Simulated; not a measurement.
# Zr4N8, a composed functional: a self-consistent calculation at fixed positions

Program: an electronic-structure code (development build), plane waves with its own PAW datasets. The cell is disordered. It was generated, and needn't be a real material.

## Input

Lengths are in Å, energies in eV and positions fractional. Keys for the starting density, mixing and convergence are left out.

```yaml
crystal:
  lattice:
    - [4.996859, -0.83842, -0.926426]
    - [-0.164123, 5.534703, -0.667887]
    - [-0.0165, 0.51358, 5.152543]
  atoms:
    - { symbol: Zr, position: [0.770679, 0.003058, 0.439687] }
    - { symbol: Zr, position: [0.278425, 0.555359, 0.463244] }
    - { symbol: Zr, position: [0.252158, 0.927259, 0.050051] }
    - { symbol: Zr, position: [0.69438, 0.669594, 0.961465] }
    - { symbol: "N", position: [0.18715, 0.938278, 0.473205] }
    - { symbol: "N", position: [0.986519, 0.716885, 0.67009] }
    - { symbol: "N", position: [0.275443, 0.186666, 0.677581] }
    - { symbol: "N", position: [0.605257, 0.241773, 0.84194] }
    - { symbol: "N", position: [0.431735, 0.340903, 0.093779] }
    - { symbol: "N", position: [0.440696, 0.221455, 0.39258] }
    - { symbol: "N", position: [0.460878, 0.945584, 0.703326] }
    - { symbol: "N", position: [0.998822, 0.328407, 0.740783] }
kpoints:
  mp_grid: { grid: [4, 4, 4], shift: [0.5, 0.0, 0.5] }
magnetization:
  spin_polarized: false
scf:
  occupations: { method: fermi_dirac }
  lower_state_search: "off"
hamiltonian:
  pseudopotentials: { kind: paw }
  xc: { exchange: rpw86, correlation: lyp }
basis:
  ecutwfc: 420
```

## Result

- Free energy: -19982.6475 eV per cell, -1665.2206 eV per atom (its zero depends on the PAW datasets)
- Energy extrapolated to zero smearing: -19982.5405 eV per cell
- Valence electrons: 88
- k-points at the start of the run: 32
- Spin: not polarised

Electrons near each atom are the smooth valence density's integral over a sphere (radii in Å: Zr 1.40, N 1.02). The spheres may overlap, only waves up to 11 Å⁻¹ are summed, and the values aren't ionic charges.

| Atom | Electrons |
|---|---|
| Zr 1 | 10.25 |
| Zr 2 | 10.21 |
| Zr 3 | 10.34 |
| Zr 4 | 10.21 |
| N 5 | 5.02 |
| N 6 | 4.81 |
| N 7 | 4.94 |
| N 8 | 4.67 |
| N 9 | 4.78 |
| N 10 | 4.94 |
| N 11 | 5.03 |
| N 12 | 4.56 |

Long-wave Fourier components of the smooth valence density, as its integral over the cell times exp(-iG·r), in electrons:

| h k l | d, Å | Re | Im |
|---|---|---|---|
| 0 1 0 | 5.489 | 9.90 | 2.56 |
| 0 0 1 | 5.067 | -6.84 | 7.88 |
| 1 0 0 | 4.970 | -9.46 | -9.93 |
| 1 -1 0 | 4.057 | 2.22 | -7.84 |
| 1 0 -1 | 3.978 | -2.81 | 2.06 |
| 0 1 -1 | 3.832 | -5.42 | 5.14 |
| 0 1 1 | 3.624 | -2.64 | 1.59 |
| 1 1 0 | 3.398 | -3.21 | 5.90 |
| 1 -1 -1 | 3.381 | 2.75 | -9.24 |
| 1 0 1 | 3.233 | -8.54 | 9.47 |
| 1 1 -1 | 3.082 | -8.51 | -7.91 |
| 1 -1 1 | 2.989 | 5.92 | -16.0 |
| 0 2 0 | 2.744 | 0.34 | 1.10 |
| 1 1 1 | 2.619 | 4.00 | -21.0 |

This state isn't known to be the ground state.
